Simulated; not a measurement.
# Y2P4Cu2, PBE: a self-consistent calculation at fixed positions

Program: an electronic-structure code (development build), plane waves with its own PAW datasets. The cell is a known structure type with other elements put in, at an estimated volume. It was generated, and needn't be a real material.

## Input

Lengths are in Å, energies in eV and positions fractional. Keys for the starting density, mixing and convergence are left out.

```yaml
crystal:
  lattice:
    - [3.824374, 0.0, 0.0]
    - [0.0, 3.824374, 0.0]
    - [0.0, 0.0, 9.7193]
  atoms:
    - { symbol: "Y", position: [0.25, 0.25, 0.23757] }
    - { symbol: "Y", position: [0.75, 0.75, 0.76243] }
    - { symbol: P, position: [0.75, 0.25, 0.0] }
    - { symbol: P, position: [0.25, 0.75, 0.0] }
    - { symbol: P, position: [0.75, 0.75, 0.33914] }
    - { symbol: P, position: [0.25, 0.25, 0.66086] }
    - { symbol: Cu, position: [0.75, 0.25, 0.5] }
    - { symbol: Cu, position: [0.25, 0.75, 0.5] }
kpoints:
  mp_grid: { grid: [5, 5, 2], shift: [0.5, 0.5, 0.5] }
magnetization:
  spin_polarized: false
scf:
  occupations: { method: fermi_dirac }
  lower_state_search: "off"
hamiltonian:
  pseudopotentials: { kind: paw }
  xc: pbe
basis:
  ecutwfc: 420
```

## Result

- Free energy: -23977.3928 eV per cell, -2997.1741 eV per atom (its zero depends on the PAW datasets)
- Energy extrapolated to zero smearing: -23977.3350 eV per cell
- Valence electrons: 80
- k-points at the start of the run: 6
- Spin: not polarised

Electrons near each atom are the smooth valence density's integral over a sphere (radii in Å: Y 1.40, P 1.39, Cu 1.40). The spheres may overlap, only waves up to 11 Å⁻¹ are summed, and the values aren't ionic charges.

| Atom | Electrons |
|---|---|
| Y 1 | 8.92 |
| Y 2 | 8.92 |
| P 3 | 4.34 |
| P 4 | 4.34 |
| P 5 | 4.65 |
| P 6 | 4.65 |
| Cu 7 | 18.75 |
| Cu 8 | 18.75 |

Long-wave Fourier components of the smooth valence density, as its integral over the cell times exp(-iG·r), in electrons:

| h k l | d, Å | Re | Im |
|---|---|---|---|
| 0 0 1 | 9.719 | -31.1 | 0.00 |
| 0 0 2 | 4.860 | 22.0 | 0.00 |
| 0 1 1 | 3.559 | -8.25 | 0.00 |
| 0 1 -1 | 3.559 | 8.25 | 0.00 |
| 1 0 1 | 3.559 | -8.25 | 0.00 |
| 1 0 -1 | 3.559 | 8.25 | 0.00 |
| 0 0 3 | 3.240 | -24.6 | 0.00 |
| 0 1 2 | 3.005 | -4.86 | 0.00 |
| 0 1 -2 | 3.005 | 4.86 | 0.00 |
| 1 0 2 | 3.005 | -4.86 | 0.00 |
| 1 0 -2 | 3.005 | 4.86 | 0.00 |
| 1 1 0 | 2.704 | 18.5 | 0.00 |
| 1 -1 0 | 2.704 | -18.5 | 0.00 |
| 1 1 1 | 2.605 | -24.1 | 0.00 |

This state isn't known to be the ground state.
